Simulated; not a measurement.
# K2La2Ti2O8, a composed functional +U: a self-consistent calculation at fixed positions

Program: an electronic-structure code (development build), plane waves with its own PAW datasets. The cell is disordered. It was generated, and needn't be a real material.

## Input

Lengths are in Å, energies in eV and positions fractional. Keys for the starting density, mixing and convergence are left out.

```yaml
crystal:
  lattice:
    - [6.169589, 0.952076, 0.171018]
    - [0.862791, 6.110838, 0.113405]
    - [0.763741, 1.130391, 5.97822]
  atoms:
    - { symbol: K, position: [0.78639, 0.921181, 0.012844] }
    - { symbol: K, position: [0.460377, 0.395337, 0.185457] }
    - { symbol: La, position: [0.351748, 0.875315, 0.400941] }
    - { symbol: La, position: [0.013134, 0.343298, 0.628237] }
    - { symbol: Ti, position: [0.969728, 0.247608, 0.178089] }
    - { symbol: Ti, position: [0.536378, 0.293402, 0.670223] }
    - { symbol: O, position: [0.176372, 0.999311, 0.908691] }
    - { symbol: O, position: [0.218595, 0.597824, 0.718492] }
    - { symbol: O, position: [0.076686, 0.701831, 0.269914] }
    - { symbol: O, position: [0.945323, 0.852527, 0.480776] }
    - { symbol: O, position: [0.242315, 0.330855, 0.923443] }
    - { symbol: O, position: [0.266591, 0.718887, 0.913843] }
    - { symbol: O, position: [0.021934, 0.552677, 0.929917] }
    - { symbol: O, position: [0.78079, 0.709376, 0.419747] }
kpoints:
  mp_grid: { grid: [3, 3, 3], shift: [0.5, 0.5, 0.5] }
magnetization:
  spin_polarized: false
scf:
  occupations: { method: fermi_dirac, width: 0.0702 }
  lower_state_search: "off"
hamiltonian:
  pseudopotentials: { kind: paw }
  xc: { exchange: { slater: 0.49, b88: 0.51 }, correlation: pbe }
  hubbard:
    projectors: all-electron-ortho-atomic
    sites: [{ species: Ti, l: d, u_eff: 6.82 }]
basis:
  ecutwfc: 420
```

## Result

- Free energy: -24679.2670 eV per cell, -1762.8048 eV per atom (its zero depends on the PAW datasets)
- Energy extrapolated to zero smearing: -24679.2017 eV per cell
- Valence electrons: 112
- k-points at the start of the run: 14
- Spin: not polarised

Electrons near each atom are the smooth valence density's integral over a sphere (radii in Å: K 1.40, La 1.40, Ti 1.40, O 0.95). The spheres may overlap, only waves up to 11 Å⁻¹ are summed, and the values aren't ionic charges.

| Atom | Electrons |
|---|---|
| K 1 | 8.02 |
| K 2 | 8.06 |
| La 3 | 8.26 |
| La 4 | 8.37 |
| Ti 5 | 10.68 |
| Ti 6 | 10.63 |
| O 7 | 5.48 |
| O 8 | 5.64 |
| O 9 | 5.45 |
| O 10 | 5.45 |
| O 11 | 5.65 |
| O 12 | 5.44 |
| O 13 | 5.60 |
| O 14 | 5.49 |

Eigenvalues of the Hubbard occupation matrices (for one spin):

- Ti 5 3d: 0.03 0.05 0.09 0.17 0.87
- Ti 6 3d: 0.02 0.04 0.08 0.13 0.92

Long-wave Fourier components of the smooth valence density, as its integral over the cell times exp(-iG·r), in electrons:

| h k l | d, Å | Re | Im |
|---|---|---|---|
| 0 0 1 | 5.939 | 4.79 | 0.87 |
| 1 0 0 | 5.932 | 17.9 | -15.0 |
| 0 1 0 | 5.815 | -8.52 | -1.21 |
| 1 1 0 | 4.831 | 3.00 | 13.8 |
| 0 1 1 | 4.579 | 6.41 | -12.8 |
| 1 0 1 | 4.482 | 15.0 | -12.8 |
| 1 1 1 | 4.303 | -7.34 | 2.23 |
| 1 0 -1 | 3.961 | -3.45 | -3.70 |
| 0 1 -1 | 3.831 | -5.93 | -0.14 |
| 1 -1 0 | 3.698 | -1.08 | -0.43 |
| 1 1 -1 | 3.363 | 8.18 | 2.72 |
| 1 -1 -1 | 3.191 | -1.11 | 16.6 |
| 1 -1 1 | 3.090 | 2.49 | 4.67 |
| 2 1 0 | 2.975 | -13.4 | -16.6 |

This state isn't known to be the ground state.
